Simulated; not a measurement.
# VPt3, r2SCAN with spin-orbit coupling: a self-consistent calculation at fixed positions

Program: an electronic-structure code (development build), plane waves with its own PAW datasets. The cell is strained, with displaced atoms. It was generated, and needn't be a real material.

## Input

Lengths are in Å, energies in eV and positions fractional. Keys for the starting density, mixing and convergence are left out.

```yaml
crystal:
  lattice:
    - [3.884157, 0.016549, 0.0193]
    - [0.016549, 3.896777, 0.000589]
    - [0.0193, 0.000589, 3.922168]
  atoms:
    - { symbol: V, position: [0.998486, 0.947627, 0.017927] }
    - { symbol: Pt, position: [0.95841, 0.505994, 0.537578] }
    - { symbol: Pt, position: [0.48984, 0.982544, 0.486052] }
    - { symbol: Pt, position: [0.575789, 0.530004, 0.938655] }
kpoints:
  mp_grid: { grid: [5, 5, 5], shift: [0.0, 0.5, 0.0] }
magnetization:
  noncollinear: true
  spin_orbit: true
scf:
  occupations: { method: fermi_dirac }
hamiltonian:
  pseudopotentials: { kind: paw_fr }
  xc: r2scan
basis:
  ecutwfc: 500
```

## Result

- Free energy: -40450.6852 eV per cell, -10112.6713 eV per atom (its zero depends on the PAW datasets)
- Energy extrapolated to zero smearing: -40450.6027 eV per cell
- Valence electrons: 67
- k-points at the start of the run: 63
- Spin: spinor wavefunctions, with every site's spin moment under 0.01 μB

Electrons near each atom are the smooth valence density's integral over a sphere (radii in Å: V 1.40, Pt 1.40). The spheres may overlap, only waves up to 11 Å⁻¹ are summed, and the values aren't ionic charges.

| Atom | Electrons |
|---|---|
| V 1 | 12.39 |
| Pt 2 | 17.60 |
| Pt 3 | 17.23 |
| Pt 4 | 17.67 |

Long-wave Fourier components of the smooth valence density, as its integral over the cell times exp(-iG·r), in electrons:

| h k l | d, Å | Re | Im |
|---|---|---|---|
| 0 0 1 | 3.922 | -4.08 | 5.80 |
| 0 1 0 | 3.897 | -3.78 | 7.60 |
| 1 0 0 | 3.884 | -2.38 | 8.69 |
| 1 0 1 | 2.773 | -2.33 | 1.45 |
| 0 1 1 | 2.765 | -2.42 | -4.93 |
| 0 1 -1 | 2.764 | -1.57 | 10.6 |
| 1 1 0 | 2.763 | -4.45 | -7.51 |
| 1 0 -1 | 2.746 | 2.40 | 3.53 |
| 1 -1 0 | 2.739 | -2.57 | -7.74 |
| 1 1 1 | 2.266 | 29.0 | 1.22 |
| 1 -1 1 | 2.253 | 28.9 | -1.16 |
| 1 1 -1 | 2.251 | 24.1 | 0.22 |
| 1 -1 -1 | 2.239 | 26.3 | -3.19 |
| 0 0 2 | 1.961 | 21.3 | 1.31 |

A later search on this cell and these settings reached a lower state, so the state above isn't the ground state.
